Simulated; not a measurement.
# As4Ta2, PBE: a self-consistent calculation at fixed positions

Program: an electronic-structure code (development build), plane waves with its own PAW datasets. The cell is a known structure type with other elements put in, at an estimated volume. It was generated, and needn't be a real material.

## Input

Lengths are in Å, energies in eV and positions fractional. Keys for the starting density, mixing and convergence are left out.

```yaml
crystal:
  lattice:
    - [3.662795, 0.0, 0.0]
    - [0.0, 3.662795, 0.0]
    - [0.0, 0.0, 7.472998]
  atoms:
    - { symbol: As, position: [0.0, 0.0, 0.0] }
    - { symbol: As, position: [0.5, 0.5, 0.0] }
    - { symbol: As, position: [0.5, 0.0, 0.63] }
    - { symbol: As, position: [0.0, 0.5, 0.37] }
    - { symbol: Ta, position: [0.5, 0.0, 0.27] }
    - { symbol: Ta, position: [0.0, 0.5, 0.73] }
kpoints:
  mp_grid: { grid: [5, 5, 3], shift: [0.0, 0.0, 0.0] }
magnetization:
  spin_polarized: false
scf:
  occupations: { method: fermi_dirac, width: 0.0939 }
  lower_state_search: "off"
hamiltonian:
  pseudopotentials: { kind: paw }
  xc: pbe
basis:
  ecutwfc: 420
```

## Result

- Free energy: -39289.8782 eV per cell, -6548.3130 eV per atom (its zero depends on the PAW datasets)
- Energy extrapolated to zero smearing: -39289.8297 eV per cell
- Valence electrons: 86
- k-points at the start of the run: 12
- Spin: not polarised

Electrons near each atom are the smooth valence density's integral over a sphere (radii in Å: As 1.40, Ta 1.40). The spheres may overlap, only waves up to 11 Å⁻¹ are summed, and the values aren't ionic charges.

| Atom | Electrons |
|---|---|
| As 1 | 14.48 |
| As 2 | 14.48 |
| As 3 | 14.36 |
| As 4 | 14.36 |
| Ta 5 | 11.27 |
| Ta 6 | 11.27 |

Long-wave Fourier components of the smooth valence density, as the integral over the cell of the density times exp(-iG·r), in electrons:

| h k l | d, Å | Re | Im |
|---|---|---|---|
| 0 0 1 | 7.473 | 5.82 | 0.00 |
| 0 0 2 | 3.736 | 5.49 | 0.00 |
| 0 1 1 | 3.289 | 0.00 | 1.16 |
| 0 1 -1 | 3.289 | 0.00 | -1.16 |
| 1 0 1 | 3.289 | 0.00 | -1.16 |
| 1 0 -1 | 3.289 | 0.00 | 1.16 |
| 0 1 2 | 2.616 | 0.00 | -15.6 |
| 0 1 -2 | 2.616 | 0.00 | 15.6 |
| 1 0 2 | 2.616 | 0.00 | 15.6 |
| 1 0 -2 | 2.616 | 0.00 | -15.6 |
| 1 1 0 | 2.590 | -10.8 | 0.00 |
| 1 -1 0 | 2.590 | -10.8 | 0.00 |
| 0 0 3 | 2.491 | 34.6 | 0.00 |
| 1 1 1 | 2.447 | 30.4 | 0.00 |

This state isn't known to be the ground state.
